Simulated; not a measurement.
# Mn12Rh4, PBE: a self-consistent calculation at fixed positions

Program: an electronic-structure code (development build), plane waves with its own PAW datasets. The cell is strained, with displaced atoms. It was generated, and needn't be a real material.

## Input

Lengths are in Å, energies in eV and positions fractional. Keys for the starting density, mixing and convergence are left out.

```yaml
crystal:
  lattice:
    - [7.769209, 0.154944, 0.148212]
    - [0.154944, 7.88072, 0.010327]
    - [0.074106, 0.005164, 3.812804]
  atoms:
    - { symbol: Mn, position: [0.984341, 0.250392, 0.48357] }
    - { symbol: Mn, position: [0.020916, 0.751464, 0.512623] }
    - { symbol: Mn, position: [0.499227, 0.239092, 0.513619] }
    - { symbol: Mn, position: [0.51831, 0.736382, 0.49963] }
    - { symbol: Mn, position: [0.25429, 0.003514, 0.56282] }
    - { symbol: Mn, position: [0.236879, 0.491538, 0.4706] }
    - { symbol: Mn, position: [0.754679, 0.997919, 0.486763] }
    - { symbol: Mn, position: [0.777526, 0.500631, 0.524704] }
    - { symbol: Mn, position: [0.264894, 0.246007, 0.001126] }
    - { symbol: Mn, position: [0.220879, 0.803368, 0.962804] }
    - { symbol: Mn, position: [0.747077, 0.255414, 0.083958] }
    - { symbol: Mn, position: [0.743541, 0.746482, 0.019717] }
    - { symbol: Rh, position: [0.01243, 0.993069, 0.993302] }
    - { symbol: Rh, position: [0.047135, 0.498218, 0.991374] }
    - { symbol: Rh, position: [0.492976, 0.98453, 0.047578] }
    - { symbol: Rh, position: [0.496652, 0.498568, 0.016298] }
kpoints:
  mp_grid: { grid: [3, 3, 5], shift: [0.0, 0.5, 0.0] }
magnetization:
  spin_polarized: false
scf:
  occupations: { method: fermi_dirac }
  lower_state_search: "off"
hamiltonian:
  pseudopotentials: { kind: paw }
  xc: pbe
basis:
  ecutwfc: 420
```

## Result

- Free energy: -72389.0737 eV per cell, -4524.3171 eV per atom (its zero depends on the PAW datasets)
- Energy extrapolated to zero smearing: -72388.5473 eV per cell
- Valence electrons: 248
- k-points at the start of the run: 23
- Spin: not polarised

Electrons near each atom are the smooth valence density's integral over a sphere (radii in Å: Mn 1.40, Rh 1.40). The spheres may overlap, only waves up to 11 Å⁻¹ are summed, and the values aren't ionic charges.

| Atom | Electrons |
|---|---|
| Mn 1 | 14.44 |
| Mn 2 | 14.54 |
| Mn 3 | 14.42 |
| Mn 4 | 14.40 |
| Mn 5 | 14.75 |
| Mn 6 | 14.60 |
| Mn 7 | 14.38 |
| Mn 8 | 14.36 |
| Mn 9 | 14.51 |
| Mn 10 | 15.01 |
| Mn 11 | 14.44 |
| Mn 12 | 14.39 |
| Rh 13 | 16.45 |
| Rh 14 | 16.30 |
| Rh 15 | 16.24 |
| Rh 16 | 16.13 |

Long-wave Fourier components of the smooth valence density, as the integral over the cell of the density times exp(-iG·r), in electrons:

| h k l | d, Å | Re | Im |
|---|---|---|---|
| 0 1 0 | 7.876 | 3.98 | 0.28 |
| 1 0 0 | 7.760 | 3.21 | -5.64 |
| 1 1 0 | 5.640 | -2.20 | -0.15 |
| 1 -1 0 | 5.422 | -1.00 | -5.03 |
| 0 2 0 | 3.938 | 6.10 | 8.83 |
| 2 0 0 | 3.880 | 2.04 | -10.9 |
| 0 0 1 | 3.811 | 2.02 | -4.65 |
| 1 2 0 | 3.569 | 9.63 | -4.87 |
| 2 1 0 | 3.537 | 12.0 | 6.47 |
| 1 0 1 | 3.474 | 8.98 | -2.60 |
| 1 -2 0 | 3.457 | -4.67 | -12.6 |
| 0 1 1 | 3.432 | -4.15 | 4.98 |
| 0 1 -1 | 3.428 | 11.0 | 0.00 |
| 2 -1 0 | 3.427 | -16.3 | 0.80 |

This state isn't known to be the ground state. Spin polarisation was switched off, and a magnetic state may lie much lower.
